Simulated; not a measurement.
# F6PdZn, PBE with spin-orbit coupling: a self-consistent calculation at fixed positions

Program: an electronic-structure code (development build), plane waves with its own PAW datasets. The cell is strained, with displaced atoms. It was generated, and needn't be a real material.

## Input

Lengths are in Å, energies in eV and positions fractional. Keys for the starting density, mixing and convergence are left out.

```yaml
crystal:
  lattice:
    - [2.567759, 4.354803, 0.021823]
    - [-2.58834, 4.366685, -0.043527]
    - [0.067105, -2.918715, 4.615652]
  atoms:
    - { symbol: F, position: [0.272557, 0.61943, 0.775632] }
    - { symbol: F, position: [0.916695, 0.259318, 0.817844] }
    - { symbol: F, position: [0.647728, 0.890877, 0.804535] }
    - { symbol: F, position: [0.747757, 0.371694, 0.223984] }
    - { symbol: F, position: [0.109451, 0.749807, 0.225594] }
    - { symbol: F, position: [0.374531, 0.087515, 0.218177] }
    - { symbol: Pd, position: [0.987813, 0.002291, 0.994842], spin: 1, spin_axis: [0.01229, -0.53442, 0.84513] }
    - { symbol: Zn, position: [0.511076, 0.489768, 0.489352] }
kpoints:
  mp_grid: { grid: [4, 4, 4], shift: [0.0, 0.5, 0.0] }
magnetization:
  noncollinear: true
  spin_orbit: true
scf:
  occupations: { method: fermi_dirac }
hamiltonian:
  pseudopotentials: { kind: paw_fr }
  xc: pbe
basis:
  ecutwfc: 420
```

## Result

- Free energy: -15139.8352 eV per cell, -1892.4794 eV per atom (its zero depends on the PAW datasets)
- Energy extrapolated to zero smearing: -15139.8350 eV per cell
- Valence electrons: 72
- k-points at the start of the run: 64
- Spin: spinor wavefunctions, with every site's spin moment under 0.01 μB

Electrons near each atom are the smooth valence density's integral over a sphere (radii in Å: F 0.96, Pd 1.40, Zn 1.40). The spheres may overlap, only waves up to 11 Å⁻¹ are summed, and the values aren't ionic charges.

| Atom | Electrons |
|---|---|
| F 1 | 6.67 |
| F 2 | 6.76 |
| F 3 | 6.79 |
| F 4 | 6.73 |
| F 5 | 6.71 |
| F 6 | 6.71 |
| Pd 7 | 18.66 |
| Zn 8 | 11.12 |

Long-wave Fourier components of the smooth valence density, as its integral over the cell times exp(-iG·r), in electrons:

| h k l | d, Å | Re | Im |
|---|---|---|---|
| 0 0 1 | 4.607 | 13.5 | -0.96 |
| 1 0 0 | 4.242 | 5.34 | 1.44 |
| 0 1 0 | 4.203 | 5.13 | -0.33 |
| 1 1 -1 | 4.165 | 5.30 | 0.48 |
| 0 1 -1 | 3.782 | 26.8 | -0.38 |
| 1 0 -1 | 3.696 | 25.9 | 0.63 |
| 1 1 0 | 3.680 | 25.7 | -0.24 |
| 1 0 1 | 2.751 | 16.0 | 2.53 |
| 1 1 -2 | 2.715 | 13.4 | -1.10 |
| 0 1 1 | 2.696 | 16.0 | -0.59 |
| 1 -1 0 | 2.577 | 4.43 | 0.89 |
| 1 2 -1 | 2.537 | 3.36 | -0.68 |
| 2 1 -1 | 2.527 | 2.33 | 0.70 |
| 0 1 -2 | 2.374 | 1.73 | -1.98 |

This state isn't known to be the ground state.
